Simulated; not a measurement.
# Cl2Ca2Ti2, PBE: a self-consistent calculation at fixed positions

Program: an electronic-structure code (development build), plane waves with its own PAW datasets. The cell is a known structure type with other elements put in, at an estimated volume. It was generated, and needn't be a real material.

## Input

Lengths are in Å, energies in eV and positions fractional. Keys for the starting density, mixing and convergence are left out.

```yaml
crystal:
  lattice:
    - [4.287878, 0.0, 0.0]
    - [0.0, 4.287878, 0.0]
    - [0.0, 0.0, 7.063191]
  atoms:
    - { symbol: Cl, position: [0.25, 0.25, 0.6526] }
    - { symbol: Cl, position: [0.75, 0.75, 0.3474] }
    - { symbol: Ca, position: [0.25, 0.25, 0.2091] }
    - { symbol: Ca, position: [0.75, 0.75, 0.7909] }
    - { symbol: Ti, position: [0.75, 0.25, 0.0], spin: 1, spin_axis: [0.44721, 0.0, 0.89443] }
    - { symbol: Ti, position: [0.25, 0.75, 0.0], spin: 1, spin_axis: [0.44721, 0.0, -0.89443] }
kpoints:
  mp_grid: { grid: [4, 4, 3], shift: [0.0, 0.0, 0.0] }
magnetization:
  noncollinear: true
  spin_orbit: false
scf:
  occupations: { method: fermi_dirac, width: 0.0322 }
hamiltonian:
  pseudopotentials: { kind: paw }
  xc: pbe
basis:
  ecutwfc: 420
```

## Result

- Free energy: -10788.5242 eV per cell, -1798.0874 eV per atom (its zero depends on the PAW datasets)
- Energy extrapolated to zero smearing: -10788.5134 eV per cell
- Valence electrons: 58
- k-points at the start of the run: 12
- Spin: spinor wavefunctions
- Total spin moment of the cell: about (5.1, 0.0, 0.0) μB

Electrons near each atom are the smooth valence density's integral over a sphere (radii in Å: Cl 1.28, Ca 1.40, Ti 1.40). The spheres may overlap, only waves up to 11 Å⁻¹ are summed, and the values aren't ionic charges. The spin moments are the program's own, under a smooth weight round each atom that overlaps its neighbours', so an atom can show some of a neighbour's spin and they needn't add up to the total.

| Atom | Electrons | Spin moment (x, y, z), μB |
|---|---|---|
| Cl 1 | 6.17 | 0.10, 0.00, 0.00 |
| Cl 2 | 6.17 | 0.10, 0.00, 0.00 |
| Ca 3 | 8.83 | 0.34, 0.00, 0.00 |
| Ca 4 | 8.83 | 0.34, 0.00, 0.00 |
| Ti 5 | 11.10 | 1.34, 0.00, 0.00 |
| Ti 6 | 11.10 | 1.34, 0.00, 0.00 |

Long-wave Fourier components of the smooth valence density, as its integral over the cell times exp(-iG·r), in electrons:

| h k l | d, Å | Re | Im |
|---|---|---|---|
| 0 0 1 | 7.063 | 19.0 | 0.00 |
| 0 1 1 | 3.665 | -5.36 | 0.00 |
| 0 1 -1 | 3.665 | 5.36 | 0.00 |
| 1 0 1 | 3.665 | -5.36 | 0.00 |
| 1 0 -1 | 3.665 | 5.36 | 0.00 |
| 0 0 2 | 3.532 | 3.00 | 0.00 |
| 1 1 0 | 3.032 | -3.82 | 0.00 |
| 1 -1 0 | 3.032 | 3.82 | 0.00 |
| 1 1 1 | 2.786 | 14.7 | 0.00 |
| 1 1 -1 | 2.786 | 14.7 | 0.00 |
| 1 -1 1 | 2.786 | -14.7 | 0.00 |
| 1 -1 -1 | 2.786 | -14.7 | 0.00 |
| 0 1 2 | 2.726 | -10.8 | 0.00 |
| 0 1 -2 | 2.726 | 10.8 | 0.00 |

This state isn't known to be the ground state.
